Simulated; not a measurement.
# Pr2NiH6, r2SCAN +U: a self-consistent calculation at fixed positions

Program: an electronic-structure code (development build), plane waves with its own PAW datasets. The cell is a known structure type with other elements put in, at an estimated volume. It was generated, and needn't be a real material.

## Input

Lengths are in Å, energies in eV and positions fractional. Keys for the starting density, mixing and convergence are left out.

```yaml
crystal:
  lattice:
    - [5.30115468, 0.0, 0.0]
    - [-2.65057784, 4.59093757, 0.0]
    - [0.0, 0.0, 3.94766806]
  atoms:
    - { symbol: Pr, position: [0.3333, 0.6667, 0.2641], spin: 2.0 }
    - { symbol: Pr, position: [0.6667, 0.3333, 0.7359], spin: 2.0 }
    - { symbol: Ni, position: [0.0, 0.0, 0.0], spin: 2.0 }
    - { symbol: H, position: [0.8221, 0.1779, 0.243] }
    - { symbol: H, position: [0.8221, 0.6442, 0.243] }
    - { symbol: H, position: [0.3558, 0.1779, 0.243] }
    - { symbol: H, position: [0.1779, 0.8221, 0.757] }
    - { symbol: H, position: [0.6442, 0.8221, 0.757] }
    - { symbol: H, position: [0.1779, 0.3558, 0.757] }
kpoints:
  mp_grid: { grid: [4, 4, 5], shift: [0.0, 0.0, 0.0] }
magnetization:
  spin_polarized: true
scf:
  occupations: { method: gaussian, width: 0.0358 }
hamiltonian:
  pseudopotentials: { kind: paw }
  xc: r2scan
  hubbard:
    projectors: all-electron-ortho-atomic
    sites:
      - { species: Ni, l: d, u_eff: 4.78 }
      - { species: Pr, l: f, u_eff: 3.04 }
basis:
  ecutwfc: 500
```

## Result

- Free energy: -19840.2277 eV per cell, -2204.4697 eV per atom (its zero depends on the PAW datasets)
- Energy extrapolated to zero smearing: -19840.2256 eV per cell
- Valence electrons: 50
- k-points at the start of the run: 27
- Spin: collinear
- Total spin moment of the cell: about 6.0 μB

Electrons near each atom are the smooth valence density's integral over a sphere (radii in Å: Pr 1.40, Ni 1.38, H 0.66). The spheres may overlap, only waves up to 11 Å⁻¹ are summed, and the values aren't ionic charges. The spin moments are the program's own, from other spheres that don't overlap.

| Atom | Electrons | Spin moment, μB |
|---|---|---|
| Pr 1 | 10.46 | 2.25 |
| Pr 2 | 10.46 | 2.25 |
| Ni 3 | 17.51 | 0.86 |
| H 4 | 0.68 | -0.01 |
| H 5 | 0.67 | -0.01 |
| H 6 | 0.67 | -0.01 |
| H 7 | 0.68 | -0.01 |
| H 8 | 0.67 | -0.01 |
| H 9 | 0.67 | -0.01 |

Long-wave Fourier components of the smooth valence density, as its integral over the cell times exp(-iG·r), in electrons:

| h k l | d, Å | Re | Im |
|---|---|---|---|
| 1 0 0 | 4.591 | 7.59 | 0.00 |
| 0 1 0 | 4.591 | 7.59 | 0.00 |
| 1 -1 0 | 4.591 | 7.54 | 0.00 |
| 0 0 1 | 3.948 | 14.0 | 0.00 |
| 0 1 1 | 2.993 | 22.3 | 0.00 |
| 0 1 -1 | 2.993 | 5.88 | 0.00 |
| 1 0 1 | 2.993 | 5.88 | 0.00 |
| 1 0 -1 | 2.993 | 22.3 | 0.00 |
| 1 -1 1 | 2.993 | 22.3 | 0.00 |
| 1 -1 -1 | 2.993 | 5.98 | 0.00 |
| 1 1 0 | 2.651 | 20.9 | 0.00 |
| 2 -1 0 | 2.651 | 21.0 | 0.00 |
| 1 -2 0 | 2.651 | 21.0 | 0.00 |
| 2 0 0 | 2.296 | 6.34 | 0.00 |

This state isn't known to be the ground state. An open f shell has many self-consistent states, and a run often ends in a higher one.
